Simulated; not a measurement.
# GeI2, LDA with spin-orbit coupling: a self-consistent calculation at fixed positions

Program: an electronic-structure code (development build), plane waves with its own PAW datasets. The cell is strained, with displaced atoms. It was generated, and needn't be a real material.

## Input

Lengths are in Å, energies in eV and positions fractional. Keys for the starting density, mixing and convergence are left out.

```yaml
crystal:
  lattice:
    - [2.092552, 3.598848, 0.01399]
    - [-2.049792, 3.574161, -0.042163]
    - [0.09096, -0.026349, 6.821879]
  atoms:
    - { symbol: Ge, position: [0.974901, 0.020736, 0.966403] }
    - { symbol: I, position: [0.358048, 0.307528, 0.2577] }
    - { symbol: I, position: [0.37269, 0.302438, 0.754933] }
kpoints:
  mp_grid: { grid: [5, 5, 3], shift: [0.0, 0.5, 0.0] }
magnetization:
  noncollinear: true
  spin_orbit: true
scf:
  occupations: { method: fermi_dirac }
hamiltonian:
  pseudopotentials: { kind: paw_fr }
  xc: lda
basis:
  ecutwfc: 420
```

## Result

- Free energy: -18933.2671 eV per cell, -6311.0890 eV per atom (its zero depends on the PAW datasets)
- Energy extrapolated to zero smearing: -18933.2647 eV per cell
- Valence electrons: 48
- k-points at the start of the run: 38
- Spin: spinor wavefunctions, with every site's spin moment under 0.01 μB

Electrons near each atom are the smooth valence density's integral over a sphere (radii in Å: Ge 1.40, I 1.40). The spheres may overlap, only waves up to 11 Å⁻¹ are summed, and the values aren't ionic charges.

| Atom | Electrons |
|---|---|
| Ge 1 | 12.62 |
| I 2 | 15.09 |
| I 3 | 15.15 |

Long-wave Fourier components of the smooth valence density, as its integral over the cell times exp(-iG·r), in electrons:

| h k l | d, Å | Re | Im |
|---|---|---|---|
| 0 0 1 | 6.820 | 12.1 | 2.54 |
| 1 0 0 | 3.605 | -5.06 | -15.8 |
| 1 1 0 | 3.586 | -0.62 | 20.6 |
| 0 1 0 | 3.568 | 2.58 | -23.1 |
| 0 0 2 | 3.410 | -13.0 | 5.96 |
| 1 0 1 | 3.213 | 8.73 | 2.93 |
| 0 1 -1 | 3.197 | 9.30 | -3.51 |
| 1 1 -1 | 3.185 | 10.2 | -2.47 |
| 1 1 1 | 3.164 | 9.38 | 2.79 |
| 1 0 -1 | 3.162 | 10.6 | 0.29 |
| 0 1 1 | 3.126 | 9.98 | 1.23 |
| 1 0 2 | 2.502 | 19.4 | 16.4 |
| 0 1 -2 | 2.499 | 11.8 | 11.8 |
| 1 1 -2 | 2.481 | 17.1 | -17.4 |

This state isn't known to be the ground state.
